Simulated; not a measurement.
# Tl2Ba4In2, a composed functional: a self-consistent calculation at fixed positions

Program: an electronic-structure code (development build), plane waves with its own PAW datasets. The cell is a known structure type with other elements put in, at an estimated volume. It was generated, and needn't be a real material.

## Input

Lengths are in Å, energies in eV and positions fractional. Keys for the starting density, mixing and convergence are left out.

```yaml
crystal:
  lattice:
    - [0.0, 6.652539, 0.0]
    - [6.652539, 0.0, 0.0]
    - [3.32627, 3.32627, -6.382352]
  atoms:
    - { symbol: Tl, position: [0.0, 0.0, 0.0] }
    - { symbol: Tl, position: [0.75, 0.25, 0.5] }
    - { symbol: Ba, position: [0.375, 0.38345, 0.75] }
    - { symbol: Ba, position: [0.61655, 0.125, 0.25] }
    - { symbol: Ba, position: [0.875, 0.86655, 0.75] }
    - { symbol: Ba, position: [0.13345, 0.625, 0.25] }
    - { symbol: In, position: [0.5, 0.5, 0.0] }
    - { symbol: In, position: [0.25, 0.75, 0.5] }
kpoints:
  mp_grid: { grid: [3, 3, 3], shift: [0.0, 0.0, 0.0] }
magnetization:
  spin_polarized: false
scf:
  occupations: { method: methfessel_paxton, width: 0.1579 }
  lower_state_search: "off"
hamiltonian:
  pseudopotentials: { kind: paw }
  xc: { exchange: r2scan, correlation: pbe }
basis:
  ecutwfc: 500
```

## Result

- Free energy: -57980.6654 eV per cell, -7247.5832 eV per atom (its zero depends on the PAW datasets)
- Energy extrapolated to zero smearing: -57980.6542 eV per cell
- Valence electrons: 92
- k-points at the start of the run: 6
- Spin: not polarised

Electrons near each atom are the smooth valence density's integral over a sphere (radii in Å: Tl 1.40, Ba 1.40, In 1.40). The spheres may overlap, only waves up to 11 Å⁻¹ are summed, and the values aren't ionic charges.

| Atom | Electrons |
|---|---|
| Tl 1 | 11.54 |
| Tl 2 | 11.54 |
| Ba 3 | 7.63 |
| Ba 4 | 7.63 |
| Ba 5 | 7.63 |
| Ba 6 | 7.63 |
| In 7 | 11.76 |
| In 8 | 11.76 |

Long-wave Fourier components of the smooth valence density, as its integral over the cell times exp(-iG·r), in electrons:

| h k l | d, Å | Re | Im |
|---|---|---|---|
| 0 1 0 | 5.899 | -0.81 | 0.81 |
| 0 1 1 | 5.899 | -0.81 | -0.81 |
| 1 0 0 | 5.899 | -0.81 | -0.81 |
| 1 0 1 | 5.899 | -0.81 | 0.81 |
| 1 1 2 | 3.787 | 35.3 | -19.1 |
| 1 1 0 | 3.787 | 35.3 | 19.1 |
| 1 -1 1 | 3.787 | 35.3 | 19.1 |
| 1 -1 -1 | 3.787 | 35.3 | -19.1 |
| 0 1 2 | 3.584 | -0.22 | 0.22 |
| 1 0 2 | 3.584 | -0.22 | -0.22 |
| 0 1 -1 | 3.584 | -0.22 | -0.22 |
| 1 0 -1 | 3.584 | -0.22 | 0.22 |
| 0 2 1 | 3.326 | 15.3 | 0.00 |
| 2 0 1 | 3.326 | 15.3 | 0.00 |

This state isn't known to be the ground state.
